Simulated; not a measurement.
# Cd6Zr2, a composed functional: a self-consistent calculation at fixed positions

Program: an electronic-structure code (development build), plane waves with its own PAW datasets. The cell is strained, with displaced atoms. It was generated, and needn't be a real material.

## Input

Lengths are in Å, energies in eV and positions fractional. Keys for the starting density, mixing and convergence are left out.

```yaml
crystal:
  lattice:
    - [4.451009, -0.053414, 0.031646]
    - [-0.053414, 4.464353, -0.003919]
    - [0.061741, -0.007647, 8.747338]
  atoms:
    - { symbol: Cd, position: [0.996633, 0.502945, 0.247281] }
    - { symbol: Cd, position: [0.015104, 0.485478, 0.741665] }
    - { symbol: Cd, position: [0.510103, 0.986881, 0.257273] }
    - { symbol: Cd, position: [0.474494, 0.987315, 0.758911] }
    - { symbol: Cd, position: [0.508139, 0.473748, 0.995722] }
    - { symbol: Cd, position: [0.515888, 0.490611, 0.504703] }
    - { symbol: Zr, position: [0.008559, 0.998878, 0.987338] }
    - { symbol: Zr, position: [0.981795, 0.990941, 0.491976] }
kpoints:
  mp_grid: { grid: [4, 4, 2], shift: [0.5, 0.0, 0.5] }
magnetization:
  spin_polarized: false
scf:
  occupations: { method: gaussian, width: 0.2332 }
  lower_state_search: "off"
hamiltonian:
  pseudopotentials: { kind: paw }
  xc: { exchange: r2scan, correlation: pbesol }
basis:
  ecutwfc: 500
```

## Result

- Free energy: -58066.2371 eV per cell, -7258.2796 eV per atom (its zero depends on the PAW datasets)
- Energy extrapolated to zero smearing: -58066.1604 eV per cell
- Valence electrons: 144
- k-points at the start of the run: 16
- Spin: not polarised

Electrons near each atom are the smooth valence density's integral over a sphere (radii in Å: Cd 1.40, Zr 1.40). The spheres may overlap, only waves up to 11 Å⁻¹ are summed, and the values aren't ionic charges.

| Atom | Electrons |
|---|---|
| Cd 1 | 18.82 |
| Cd 2 | 18.85 |
| Cd 3 | 18.83 |
| Cd 4 | 18.86 |
| Cd 5 | 18.82 |
| Cd 6 | 18.83 |
| Zr 7 | 9.87 |
| Zr 8 | 9.87 |

Long-wave Fourier components of the smooth valence density, as its integral over the cell times exp(-iG·r), in electrons:

| h k l | d, Å | Re | Im |
|---|---|---|---|
| 0 0 1 | 8.747 | -0.49 | 1.36 |
| 0 1 0 | 4.463 | -15.9 | -1.67 |
| 1 0 0 | 4.450 | -15.9 | 0.20 |
| 0 0 2 | 4.373 | -16.1 | 3.13 |
| 1 0 1 | 3.989 | 4.61 | -2.74 |
| 0 1 -1 | 3.978 | -0.99 | -1.38 |
| 0 1 1 | 3.973 | 2.78 | -2.53 |
| 1 0 -1 | 3.943 | -6.06 | -1.61 |
| 1 -1 0 | 3.190 | -15.7 | -2.30 |
| 1 0 2 | 3.141 | -15.8 | 1.75 |
| 0 1 -2 | 3.126 | -15.0 | -10.3 |
| 0 1 2 | 3.121 | -15.7 | 2.46 |
| 1 1 0 | 3.114 | -15.4 | -1.78 |
| 1 0 -2 | 3.097 | -15.9 | 7.81 |

This state isn't known to be the ground state.
